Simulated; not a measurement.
# Si2S2Hf2, r2SCAN: a self-consistent calculation at fixed positions

Program: an electronic-structure code (development build), plane waves with its own PAW datasets. The cell is strained, with displaced atoms. It was generated, and needn't be a real material.

## Input

Lengths are in Å, energies in eV and positions fractional. Keys for the starting density, mixing and convergence are left out.

```yaml
crystal:
  lattice:
    - [3.478157, -0.008961, 0.007157]
    - [-0.008961, 3.482184, 7.3e-05]
    - [0.016266, 0.000166, 7.953743]
  atoms:
    - { symbol: Si, position: [0.969697, 0.00711, 0.009254] }
    - { symbol: Si, position: [0.50824, 0.480943, 0.007268] }
    - { symbol: S, position: [0.998818, 0.514786, 0.620301] }
    - { symbol: S, position: [0.412882, 0.973171, 0.365445] }
    - { symbol: Hf, position: [0.056785, 0.490376, 0.256002] }
    - { symbol: Hf, position: [0.524417, 0.960152, 0.7353] }
kpoints:
  mp_grid: { grid: [5, 5, 3], shift: [0.0, 0.5, 0.0] }
magnetization:
  spin_polarized: false
scf:
  occupations: { method: fermi_dirac }
  lower_state_search: "off"
hamiltonian:
  pseudopotentials: { kind: paw }
  xc: r2scan
basis:
  ecutwfc: 500
```

## Result

- Free energy: -34561.6403 eV per cell, -5760.2734 eV per atom (its zero depends on the PAW datasets)
- Energy extrapolated to zero smearing: -34561.6304 eV per cell
- Valence electrons: 72
- k-points at the start of the run: 38
- Spin: not polarised

Electrons near each atom are the smooth valence density's integral over a sphere (radii in Å: Si 1.40, S 1.32, Hf 1.40). The spheres may overlap, only waves up to 11 Å⁻¹ are summed, and the values aren't ionic charges.

| Atom | Electrons |
|---|---|
| Si 1 | 3.89 |
| Si 2 | 3.91 |
| S 3 | 5.58 |
| S 4 | 5.73 |
| Hf 5 | 24.46 |
| Hf 6 | 24.09 |

Long-wave Fourier components of the smooth valence density, as the integral over the cell of the density times exp(-iG·r), in electrons:

| h k l | d, Å | Re | Im |
|---|---|---|---|
| 0 0 1 | 7.954 | -3.80 | -0.79 |
| 0 0 2 | 3.977 | -36.5 | -2.61 |
| 0 1 0 | 3.482 | -0.64 | 4.18 |
| 1 0 0 | 3.478 | -0.47 | -5.09 |
| 1 0 1 | 3.192 | -9.81 | -29.5 |
| 0 1 1 | 3.190 | -6.14 | 30.2 |
| 0 1 -1 | 3.190 | 4.67 | -32.5 |
| 1 0 -1 | 3.182 | 10.8 | 32.2 |
| 0 0 3 | 2.651 | 10.4 | 0.68 |
| 1 0 2 | 2.623 | 2.88 | 3.56 |
| 0 1 2 | 2.620 | 0.97 | -2.90 |
| 0 1 -2 | 2.620 | -0.27 | -3.23 |
| 1 0 -2 | 2.613 | -1.11 | 3.40 |
| 1 -1 0 | 2.467 | -29.8 | 11.2 |

This state isn't known to be the ground state.
